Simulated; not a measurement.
# GdN, PBE: a self-consistent calculation at fixed positions

Program: an electronic-structure code (development build), plane waves with its own PAW datasets. The cell is a known structure type with other elements put in, then strained and with its atoms displaced. It was generated, and needn't be a real material.

## Input

Lengths are in Å, energies in eV and positions fractional. Keys for the starting density, mixing and convergence are left out.

```yaml
crystal:
  lattice:
    - [-0.006704, 2.512345, 2.533276]
    - [2.520269, 0.001193, 2.525379]
    - [2.516389, 2.500567, 0.005073]
  atoms:
    - { symbol: Gd, position: [0.990266, 0.939906, 0.124846] }
    - { symbol: "N", position: [0.50272, 0.435275, 0.508449] }
kpoints:
  mp_grid: { grid: [6, 6, 6], shift: [0.5, 0.5, 0.5] }
magnetization:
  spin_polarized: false
scf:
  occupations: { method: fermi_dirac }
  lower_state_search: "off"
hamiltonian:
  pseudopotentials: { kind: paw }
  xc: pbe
basis:
  ecutwfc: 420
```

## Result

- Free energy: -9711.8386 eV per cell, -4855.9193 eV per atom (its zero depends on the PAW datasets)
- Energy extrapolated to zero smearing: -9711.4702 eV per cell
- Valence electrons: 23
- k-points at the start of the run: 108
- Spin: not polarised

Electrons near each atom are the smooth valence density's integral over a sphere (radii in Å: Gd 1.40, N 1.02). The spheres may overlap, only waves up to 11 Å⁻¹ are summed, and the values aren't ionic charges.

| Atom | Electrons |
|---|---|
| Gd 1 | 15.99 |
| N 2 | 4.77 |

Long-wave Fourier components of the smooth valence density, as its integral over the cell times exp(-iG·r), in electrons:

| h k l | d, Å | Re | Im |
|---|---|---|---|
| 1 0 0 | 2.918 | 6.85 | 0.69 |
| 1 1 1 | 2.907 | 6.44 | -4.61 |
| 0 1 0 | 2.906 | 6.40 | 2.43 |
| 0 0 1 | 2.900 | 3.85 | -7.06 |
| 1 1 0 | 2.527 | 10.8 | 4.91 |
| 0 1 1 | 2.522 | 10.9 | -2.46 |
| 1 0 1 | 2.506 | 9.54 | -6.01 |
| 1 0 -1 | 1.786 | 5.14 | 4.06 |
| 1 2 1 | 1.784 | 6.50 | 1.25 |
| 2 1 1 | 1.784 | 6.63 | -1.00 |
| 1 -1 0 | 1.781 | 6.49 | -2.30 |
| 0 1 -1 | 1.775 | 3.51 | 5.54 |
| 1 1 2 | 1.774 | 3.76 | -4.33 |
| 2 1 0 | 1.526 | 2.36 | 1.44 |

This state isn't known to be the ground state.
